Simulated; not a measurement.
# SnAsCa6H4, r2SCAN: a self-consistent calculation at fixed positions

Program: an electronic-structure code (development build), plane waves with its own PAW datasets. The cell is a crystal's, with a point defect. It was generated, and needn't be a real material.

## Input

Lengths are in Å, energies in eV and positions fractional. Keys for the starting density, mixing and convergence are left out.

```yaml
crystal:
  lattice:
    - [4.401778, 5.589595, 0.046116]
    - [4.597381, -5.742107, -0.118038]
    - [0.042345, -0.075357, -5.097932]
  atoms:
    - { symbol: Sn, position: [0.706098, 0.299011, 0.765314] }
    - { symbol: As, position: [0.307673, 0.702353, 0.229743] }
    - { symbol: Ca, position: [0.105404, 0.878791, 0.757583] }
    - { symbol: Ca, position: [0.883168, 0.112238, 0.266097] }
    - { symbol: Ca, position: [0.600349, 0.802946, 0.751818] }
    - { symbol: Ca, position: [0.408169, 0.189509, 0.229479] }
    - { symbol: Ca, position: [0.801447, 0.584166, 0.265345] }
    - { symbol: Ca, position: [0.18834, 0.404532, 0.7542] }
    - { symbol: H, position: [0.153735, 0.14674, 0.014892] }
    - { symbol: H, position: [0.863159, 0.849123, 0.50454] }
    - { symbol: H, position: [0.841428, 0.854123, 0.983211] }
    - { symbol: H, position: [0.154138, 0.148377, 0.479852] }
kpoints:
  mp_grid: { grid: [3, 3, 4], shift: [0.5, 0.0, 0.0] }
magnetization:
  spin_polarized: false
scf:
  occupations: { method: gaussian, width: 0.2309 }
  lower_state_search: "off"
hamiltonian:
  pseudopotentials: { kind: paw }
  xc: r2scan
total_charge: -2
basis:
  ecutwfc: 500
```

## Result

- Free energy: -21890.0854 eV per cell, -1824.1738 eV per atom (its zero depends on the PAW datasets)
- Energy extrapolated to zero smearing: -21890.0035 eV per cell
- Valence electrons: 95
- k-points at the start of the run: 19
- Spin: not polarised

Electrons near each atom are the smooth valence density's integral over a sphere (radii in Å: Sn 1.40, As 1.40, Ca 1.40, H 0.66). The spheres may overlap, only waves up to 11 Å⁻¹ are summed, and the values aren't ionic charges.

| Atom | Electrons |
|---|---|
| Sn 1 | 12.38 |
| As 2 | 13.99 |
| Ca 3 | 8.54 |
| Ca 4 | 8.56 |
| Ca 5 | 8.54 |
| Ca 6 | 8.55 |
| Ca 7 | 8.50 |
| Ca 8 | 8.48 |
| H 9 | 0.71 |
| H 10 | 0.71 |
| H 11 | 0.71 |
| H 12 | 0.70 |

Long-wave Fourier components of the smooth valence density, as its integral over the cell times exp(-iG·r), in electrons:

| h k l | d, Å | Re | Im |
|---|---|---|---|
| 0 1 0 | 7.162 | -1.28 | 1.21 |
| 1 0 0 | 6.930 | -1.01 | 0.16 |
| 1 -1 0 | 5.662 | -7.15 | 1.35 |
| 0 0 1 | 5.096 | 2.90 | -1.41 |
| 1 1 0 | 4.497 | 13.1 | -0.95 |
| 0 1 1 | 4.213 | 5.84 | 0.05 |
| 1 0 -1 | 4.117 | 5.16 | -4.65 |
| 1 0 1 | 4.094 | -9.43 | -0.02 |
| 0 1 -1 | 4.093 | -6.26 | -0.07 |
| 1 -1 -1 | 3.843 | -1.83 | -2.12 |
| 1 -1 1 | 3.734 | -1.93 | 1.31 |
| 0 2 0 | 3.581 | -20.8 | -0.91 |
| 1 -2 0 | 3.523 | 15.3 | 0.04 |
| 2 0 0 | 3.465 | -19.9 | 1.89 |

This state isn't known to be the ground state.
